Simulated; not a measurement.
# Rb4Ga2As4, PBE: a self-consistent calculation at fixed positions

Program: an electronic-structure code (development build), plane waves with its own PAW datasets. The cell is a slab in vacuum. It was generated, and needn't be a real material.

## Input

Lengths are in Å, energies in eV and positions fractional. Keys for the starting density, mixing and convergence are left out.

```yaml
crystal:
  lattice:
    - [8.366318, 0.0, 0.0]
    - [2.512203, 7.892331, 0.0]
    - [0.0, 0.0, 20.3063408]
  atoms:
    - { symbol: Rb, position: [0.400177, 0.303089, 0.58050922] }
    - { symbol: Rb, position: [0.059051, 0.23242, 0.41858846] }
    - { symbol: Rb, position: [0.008343, 0.70311, 0.53924047] }
    - { symbol: Rb, position: [0.466051, 0.829745, 0.46118982] }
    - { symbol: Ga, position: [0.848384, 0.153958, 0.56508382] }
    - { symbol: Ga, position: [0.624672, 0.384, 0.43954619] }
    - { symbol: As, position: [0.165889, 0.047577, 0.58141154] }
    - { symbol: As, position: [0.308231, 0.491125, 0.42432443] }
    - { symbol: As, position: [0.7423, 0.47151, 0.54564613] }
    - { symbol: As, position: [0.720154, 0.072564, 0.45920796] }
kpoints:
  mp_grid: { grid: [3, 3, 1], shift: [0.0, 0.5, 0.0] }
magnetization:
  spin_polarized: false
scf:
  occupations: { method: fermi_dirac }
  lower_state_search: "off"
hamiltonian:
  pseudopotentials: { kind: paw }
  xc: pbe
efield:
  axis: 3
  dipole_correction: true
basis:
  ecutwfc: 420
```

## Result

- Free energy: -40060.3151 eV per cell, -4006.0315 eV per atom (its zero depends on the PAW datasets)
- Energy extrapolated to zero smearing: -40060.1445 eV per cell
- Valence electrons: 122
- k-points at the start of the run: 5
- Spin: not polarised

Electrons near each atom are the smooth valence density's integral over a sphere (radii in Å: Rb 1.40, Ga 1.40, As 1.40). The spheres may overlap, only waves up to 11 Å⁻¹ are summed, and the values aren't ionic charges.

| Atom | Electrons |
|---|---|
| Rb 1 | 7.47 |
| Rb 2 | 7.46 |
| Rb 3 | 7.46 |
| Rb 4 | 7.46 |
| Ga 5 | 11.90 |
| Ga 6 | 11.94 |
| As 7 | 13.83 |
| As 8 | 13.84 |
| As 9 | 13.95 |
| As 10 | 13.96 |

Long-wave Fourier components of the smooth valence density, as its integral over the cell times exp(-iG·r), in electrons:

| h k l | d, Å | Re | Im |
|---|---|---|---|
| 0 0 1 | 20.306 | -111 | 1.24 |
| 0 0 2 | 10.153 | 81.5 | -1.83 |
| 1 0 0 | 7.972 | -1.72 | 11.6 |
| 0 1 0 | 7.892 | -4.20 | -32.6 |
| 1 0 1 | 7.421 | 1.28 | -3.66 |
| 1 0 -1 | 7.421 | 2.83 | -22.7 |
| 0 1 1 | 7.356 | 5.35 | 37.6 |
| 0 1 -1 | 7.356 | 2.53 | 19.5 |
| 0 0 3 | 6.769 | -42.3 | 1.41 |
| 1 1 0 | 6.720 | 30.1 | -1.23 |
| 1 1 1 | 6.379 | -17.8 | 0.61 |
| 1 1 -1 | 6.379 | -37.3 | 0.92 |
| 1 0 2 | 6.270 | -1.28 | -0.71 |
| 1 0 -2 | 6.270 | -4.47 | 34.3 |

This state isn't known to be the ground state.
